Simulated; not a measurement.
# La2Os4, r2SCAN: a self-consistent calculation at fixed positions

Program: an electronic-structure code (development build), plane waves with its own PAW datasets. The cell is strained, with displaced atoms. It was generated, and needn't be a real material.

## Input

Lengths are in Å, energies in eV and positions fractional. Keys for the starting density, mixing and convergence are left out.

```yaml
crystal:
  lattice:
    - [-0.017958, 3.776152, 4.045102]
    - [3.827218, -0.101645, 4.12879]
    - [3.791185, 3.823808, -0.065613]
  atoms:
    - { symbol: La, position: [0.014957, 0.00714, 0.98328] }
    - { symbol: La, position: [0.238616, 0.275733, 0.224907] }
    - { symbol: Os, position: [0.642253, 0.623863, 0.569311] }
    - { symbol: Os, position: [0.131256, 0.620468, 0.630579] }
    - { symbol: Os, position: [0.662683, 0.621054, 0.146292] }
    - { symbol: Os, position: [0.618292, 0.124457, 0.620464] }
kpoints:
  mp_grid: { grid: [4, 4, 4], shift: [0.5, 0.5, 0.0] }
magnetization:
  spin_polarized: false
scf:
  occupations: { method: gaussian, width: 0.1619 }
  lower_state_search: "off"
hamiltonian:
  pseudopotentials: { kind: paw }
  xc: r2scan
basis:
  ecutwfc: 500
```

## Result

- Free energy: -58119.2231 eV per cell, -9686.5372 eV per atom (its zero depends on the PAW datasets)
- Energy extrapolated to zero smearing: -58119.1829 eV per cell
- Valence electrons: 86
- k-points at the start of the run: 32
- Spin: not polarised

Electrons near each atom are the smooth valence density's integral over a sphere (radii in Å: La 1.40, Os 1.40). The spheres may overlap, only waves up to 11 Å⁻¹ are summed, and the values aren't ionic charges.

| Atom | Electrons |
|---|---|
| La 1 | 8.32 |
| La 2 | 8.40 |
| Os 3 | 15.12 |
| Os 4 | 14.84 |
| Os 5 | 15.13 |
| Os 6 | 14.81 |

Long-wave Fourier components of the smooth valence density, as its integral over the cell times exp(-iG·r), in electrons:

| h k l | d, Å | Re | Im |
|---|---|---|---|
| 0 1 0 | 4.613 | -12.3 | 9.92 |
| 0 0 1 | 4.555 | -13.3 | 6.93 |
| 1 0 0 | 4.489 | -7.60 | 12.0 |
| 1 1 1 | 4.459 | -15.7 | -5.78 |
| 1 1 0 | 4.117 | -4.15 | 0.05 |
| 1 0 1 | 3.849 | 8.57 | -1.71 |
| 0 1 1 | 3.818 | 4.68 | 1.05 |
| 0 1 -1 | 2.866 | 6.58 | -5.28 |
| 1 2 1 | 2.805 | 6.80 | -6.30 |
| 1 0 -1 | 2.794 | 5.92 | -3.75 |
| 2 1 1 | 2.760 | 5.30 | -4.08 |
| 1 -1 0 | 2.729 | 6.02 | -2.18 |
| 1 1 2 | 2.692 | 8.35 | 0.28 |
| 1 2 0 | 2.482 | 14.8 | 11.1 |

This state isn't known to be the ground state.
